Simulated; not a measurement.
# La2Au2Ge2, r2SCAN: a self-consistent calculation at fixed positions

Program: an electronic-structure code (development build), plane waves with its own PAW datasets. The cell matches entry 1510164 of the Crystallography Open Database, at 1.043 times its volume per atom.

## Input

Lengths are in Å, energies in eV and positions fractional. Keys for the starting density, mixing and convergence are left out.

```yaml
crystal:
  lattice:
    - [4.525627, 0.0, 0.0]
    - [-2.262814, 3.919313, 0.0]
    - [0.0, 0.0, 8.276868]
  atoms:
    - { symbol: La, position: [0.0, 0.0, 0.0096] }
    - { symbol: La, position: [0.0, 0.0, 0.5096] }
    - { symbol: Au, position: [0.3333, 0.6667, 0.25] }
    - { symbol: Au, position: [0.6666, 0.3333, 0.75] }
    - { symbol: Ge, position: [0.3333, 0.6667, 0.7773] }
    - { symbol: Ge, position: [0.6666, 0.3333, 0.2773] }
kpoints:
  mp_grid: { grid: [5, 5, 2], shift: [0.0, 0.0, 0.5] }
magnetization:
  spin_polarized: false
scf:
  occupations: { method: fermi_dirac }
  lower_state_search: "off"
hamiltonian:
  pseudopotentials: { kind: paw }
  xc: r2scan
basis:
  ecutwfc: 500
```

## Result

- Free energy: -47468.0260 eV per cell, -7911.3377 eV per atom (its zero depends on the PAW datasets)
- Energy extrapolated to zero smearing: -47467.9985 eV per cell
- Valence electrons: 88
- k-points at the start of the run: 15
- Spin: not polarised

Electrons near each atom are the smooth valence density's integral over a sphere (radii in Å: La 1.40, Au 1.40, Ge 1.40). The spheres may overlap, only waves up to 11 Å⁻¹ are summed, and the values aren't ionic charges.

| Atom | Electrons |
|---|---|
| La 1 | 8.10 |
| La 2 | 8.10 |
| Au 3 | 18.00 |
| Au 4 | 18.00 |
| Ge 5 | 13.08 |
| Ge 6 | 13.08 |

Long-wave Fourier components of the smooth valence density, as its integral over the cell times exp(-iG·r), in electrons:

| h k l | d, Å | Re | Im |
|---|---|---|---|
| 0 0 2 | 4.138 | -38.4 | 6.16 |
| 0 1 0 | 3.919 | -13.9 | 0.00 |
| 1 0 0 | 3.919 | -13.9 | -0.01 |
| 1 -1 0 | 3.919 | -13.9 | -0.01 |
| 0 1 1 | 3.542 | 4.98 | 3.20 |
| 0 1 -1 | 3.542 | -4.98 | 3.20 |
| 1 0 1 | 3.542 | -4.98 | -3.20 |
| 1 0 -1 | 3.542 | 4.98 | -3.20 |
| 1 -1 1 | 3.542 | 4.98 | 3.20 |
| 1 -1 -1 | 3.542 | -4.98 | 3.20 |
| 0 1 2 | 2.846 | 27.1 | -4.04 |
| 0 1 -2 | 2.846 | 27.1 | 4.04 |
| 1 0 2 | 2.846 | 27.1 | -4.04 |
| 1 0 -2 | 2.846 | 27.1 | 4.05 |

This state isn't known to be the ground state.
